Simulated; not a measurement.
# As2Ge2Nb2, a composed functional: a self-consistent calculation at fixed positions

Program: an electronic-structure code (development build), plane waves with its own PAW datasets. The cell is a known structure type with other elements put in, at an estimated volume. It was generated, and needn't be a real material.

## Input

Lengths are in Å, energies in eV and positions fractional. Keys for the starting density, mixing and convergence are left out.

```yaml
crystal:
  lattice:
    - [3.58838, 0.0, 0.0]
    - [0.0, 3.58838, 0.0]
    - [0.0, 0.0, 8.12001]
  atoms:
    - { symbol: As, position: [0.25, 0.25, 0.6117] }
    - { symbol: As, position: [0.75, 0.75, 0.3883] }
    - { symbol: Ge, position: [0.75, 0.25, 0.0] }
    - { symbol: Ge, position: [0.25, 0.75, 0.0] }
    - { symbol: Nb, position: [0.25, 0.25, 0.2558] }
    - { symbol: Nb, position: [0.75, 0.75, 0.7442] }
kpoints:
  mp_grid: { grid: [5, 5, 3], shift: [0.5, 0.5, 0.5] }
magnetization:
  spin_polarized: false
scf:
  occupations: { method: fermi_dirac, width: 0.0115 }
  lower_state_search: "off"
hamiltonian:
  pseudopotentials: { kind: paw }
  xc: { exchange: { b88: 0.31, rpw86: 0.69 }, correlation: vwn5 }
basis:
  ecutwfc: 420
```

## Result

- Free energy: -27811.5844 eV per cell, -4635.2641 eV per atom (its zero depends on the PAW datasets)
- Energy extrapolated to zero smearing: -27811.5844 eV per cell
- Valence electrons: 84
- k-points at the start of the run: 12
- Spin: not polarised

Electrons near each atom are the smooth valence density's integral over a sphere (radii in Å: As 1.40, Ge 1.40, Nb 1.40). The spheres may overlap, only waves up to 11 Å⁻¹ are summed, and the values aren't ionic charges.

| Atom | Electrons |
|---|---|
| As 1 | 14.17 |
| As 2 | 14.17 |
| Ge 3 | 13.38 |
| Ge 4 | 13.38 |
| Nb 5 | 11.34 |
| Nb 6 | 11.34 |

Long-wave Fourier components of the smooth valence density, as its integral over the cell times exp(-iG·r), in electrons:

| h k l | d, Å | Re | Im |
|---|---|---|---|
| 0 0 1 | 8.120 | 3.96 | 0.00 |
| 0 0 2 | 4.060 | 8.58 | 0.00 |
| 0 1 1 | 3.282 | -1.18 | 0.00 |
| 0 1 -1 | 3.282 | 1.18 | 0.00 |
| 1 0 1 | 3.282 | -1.18 | 0.00 |
| 1 0 -1 | 3.282 | 1.18 | 0.00 |
| 0 0 3 | 2.707 | 29.0 | 0.00 |
| 0 1 2 | 2.689 | -17.7 | 0.00 |
| 0 1 -2 | 2.689 | 17.7 | 0.00 |
| 1 0 2 | 2.689 | -17.7 | 0.00 |
| 1 0 -2 | 2.689 | 17.7 | 0.00 |
| 1 1 0 | 2.537 | -11.4 | 0.00 |
| 1 -1 0 | 2.537 | 11.4 | 0.00 |
| 1 1 1 | 2.422 | 30.5 | 0.00 |

This state isn't known to be the ground state.
